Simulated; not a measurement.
# Co5MgP4, PBE +U: a self-consistent calculation at fixed positions

Program: an electronic-structure code (development build), plane waves with its own PAW datasets. The cell is a crystal's, with a point defect. It was generated, and needn't be a real material.

## Input

Lengths are in Å, energies in eV and positions fractional. Keys for the starting density, mixing and convergence are left out.

```yaml
crystal:
  lattice:
    - [3.575402, 6.094643, 0.006534]
    - [-3.068402, 5.801927, -0.009318]
    - [0.008107, -0.000822, 3.371458]
  atoms:
    - { symbol: Co, position: [0.533196, 0.922805, 0.009777], spin: 3.0 }
    - { symbol: Co, position: [0.532194, 0.527373, 0.990703], spin: 3.0 }
    - { symbol: Co, position: [0.201724, 0.583449, 0.494431], spin: 3.0 }
    - { symbol: Co, position: [0.611869, 0.194994, 0.490482], spin: 3.0 }
    - { symbol: Co, position: [0.196852, 0.20123, 0.523734], spin: 3.0 }
    - { symbol: Mg, position: [0.993499, 0.006864, 0.003044], spin: 0.0 }
    - { symbol: P, position: [0.817386, 0.35411, 0.513682], spin: 0.0 }
    - { symbol: P, position: [0.371998, 0.819523, 0.511475], spin: 0.0 }
    - { symbol: P, position: [0.821832, 0.810858, 0.526706], spin: 0.0 }
    - { symbol: P, position: [0.330929, 0.32969, 0.021465], spin: 0.0 }
kpoints:
  mp_grid: { grid: [3, 3, 5], shift: [0.0, 0.0, 0.0] }
magnetization:
  spin_polarized: true
scf:
  occupations: { method: fermi_dirac, width: 0.034 }
  lower_state_search: "off"
hamiltonian:
  pseudopotentials: { kind: paw }
  xc: pbe
  hubbard:
    projectors: all-electron-ortho-atomic
    sites: [{ species: Co, l: d, u_eff: 4.16 }]
total_charge: -2
basis:
  ecutwfc: 420
```

## Result

- Free energy: -30540.5659 eV per cell, -3054.0566 eV per atom (its zero depends on the PAW datasets)
- Energy extrapolated to zero smearing: -30540.5618 eV per cell
- Valence electrons: 117
- k-points at the start of the run: 23
- Spin: collinear
- Total spin moment of the cell: about 3.8 μB

Electrons near each atom are the smooth valence density's integral over a sphere (radii in Å: Co 1.39, Mg 1.40, P 1.39). The spheres may overlap, only waves up to 11 Å⁻¹ are summed, and the values aren't ionic charges. The spin moments are the program's own, from other spheres that don't overlap.

| Atom | Electrons | Spin moment, μB |
|---|---|---|
| Co 1 | 17.26 | 1.12 |
| Co 2 | 17.20 | 1.29 |
| Co 3 | 17.42 | -0.45 |
| Co 4 | 17.47 | 0.99 |
| Co 5 | 17.36 | 1.06 |
| Mg 6 | 9.21 | 0.02 |
| P 7 | 4.98 | -0.03 |
| P 8 | 5.21 | -0.04 |
| P 9 | 4.90 | -0.04 |
| P 10 | 5.44 | -0.01 |

Long-wave Fourier components of the smooth valence density, as its integral over the cell times exp(-iG·r), in electrons:

| h k l | d, Å | Re | Im |
|---|---|---|---|
| 1 0 0 | 6.010 | -25.1 | -12.0 |
| 1 1 0 | 5.931 | 3.30 | 9.69 |
| 0 1 0 | 5.582 | 2.56 | -11.4 |
| 2 1 0 | 3.533 | 0.46 | 11.4 |
| 0 0 1 | 3.371 | -10.3 | 0.97 |
| 1 -1 0 | 3.313 | 2.41 | 11.6 |
| 1 2 0 | 3.273 | -19.9 | -5.25 |
| 2 0 0 | 3.005 | 8.59 | -31.1 |
| 2 2 0 | 2.966 | 6.41 | 17.9 |
| 1 0 1 | 2.945 | -15.6 | 18.9 |
| 1 0 -1 | 2.935 | -18.2 | 16.6 |
| 1 1 -1 | 2.932 | 5.56 | -20.8 |
| 1 1 1 | 2.930 | 10.7 | -21.8 |
| 0 1 -1 | 2.892 | 6.29 | 22.4 |

This state isn't known to be the ground state.
